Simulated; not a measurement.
# CaZn3, HSE06: a self-consistent calculation at fixed positions

Program: an electronic-structure code (development build), plane waves with its own PAW datasets. The cell is a known structure type with other elements put in, at an estimated volume. It was generated, and needn't be a real material.

## Input

Lengths are in Å, energies in eV and positions fractional. Keys for the starting density, mixing and convergence are left out.

```yaml
crystal:
  lattice:
    - [4.129073, 0.0, 0.0]
    - [0.0, 4.129073, 0.0]
    - [0.0, 0.0, 4.129073]
  atoms:
    - { symbol: Ca, position: [0.0, 0.0, 0.0] }
    - { symbol: Zn, position: [0.0, 0.5, 0.5] }
    - { symbol: Zn, position: [0.5, 0.0, 0.5] }
    - { symbol: Zn, position: [0.5, 0.5, 0.0] }
kpoints:
  mp_grid: { grid: [3, 3, 3], shift: [0, 0, 0] }
magnetization:
  spin_polarized: false
scf:
  occupations: { method: fermi_dirac }
hamiltonian:
  pseudopotentials: { kind: paw }
  xc: hse06
basis:
  ecutwfc: 420
```

## Result

The hybrid ran on the mesh above. Its free energy and density were then corrected to a 4×4×4 mesh, by adding the change that a PBE run showed between the two meshes.

- Free energy: -11774.3717 eV per cell, -2943.5929 eV per atom (its zero depends on the PAW datasets)
- Valence electrons: 46
- k-points at the start of the run: 4
- Spin: not polarised

Electrons near each atom are the smooth valence density's integral over a sphere (radii in Å: Ca 1.40, Zn 1.40). The spheres may overlap, only waves up to 11 Å⁻¹ are summed, and the values aren't ionic charges.

| Atom | Electrons |
|---|---|
| Ca 1 | 8.70 |
| Zn 2 | 11.25 |
| Zn 3 | 11.25 |
| Zn 4 | 11.25 |

Long-wave Fourier components of the smooth valence density, as its integral over the cell times exp(-iG·r), in electrons:

| h k l | d, Å | Re | Im |
|---|---|---|---|
| 0 0 1 | 4.129 | -2.71 | 0.00 |
| 0 1 0 | 4.129 | -2.71 | 0.00 |
| 1 0 0 | 4.129 | -2.71 | 0.00 |
| 0 1 1 | 2.920 | -2.88 | 0.00 |
| 0 1 -1 | 2.920 | -2.88 | 0.00 |
| 1 0 1 | 2.920 | -2.88 | 0.00 |
| 1 0 -1 | 2.920 | -2.88 | 0.00 |
| 1 1 0 | 2.920 | -2.88 | 0.00 |
| 1 -1 0 | 2.920 | -2.88 | 0.00 |
| 1 1 1 | 2.384 | 26.4 | 0.00 |
| 1 1 -1 | 2.384 | 26.4 | 0.00 |
| 1 -1 1 | 2.384 | 26.4 | 0.00 |
| 1 -1 -1 | 2.384 | 26.4 | 0.00 |
| 0 0 2 | 2.064 | 23.5 | 0.00 |

This state isn't known to be the ground state.
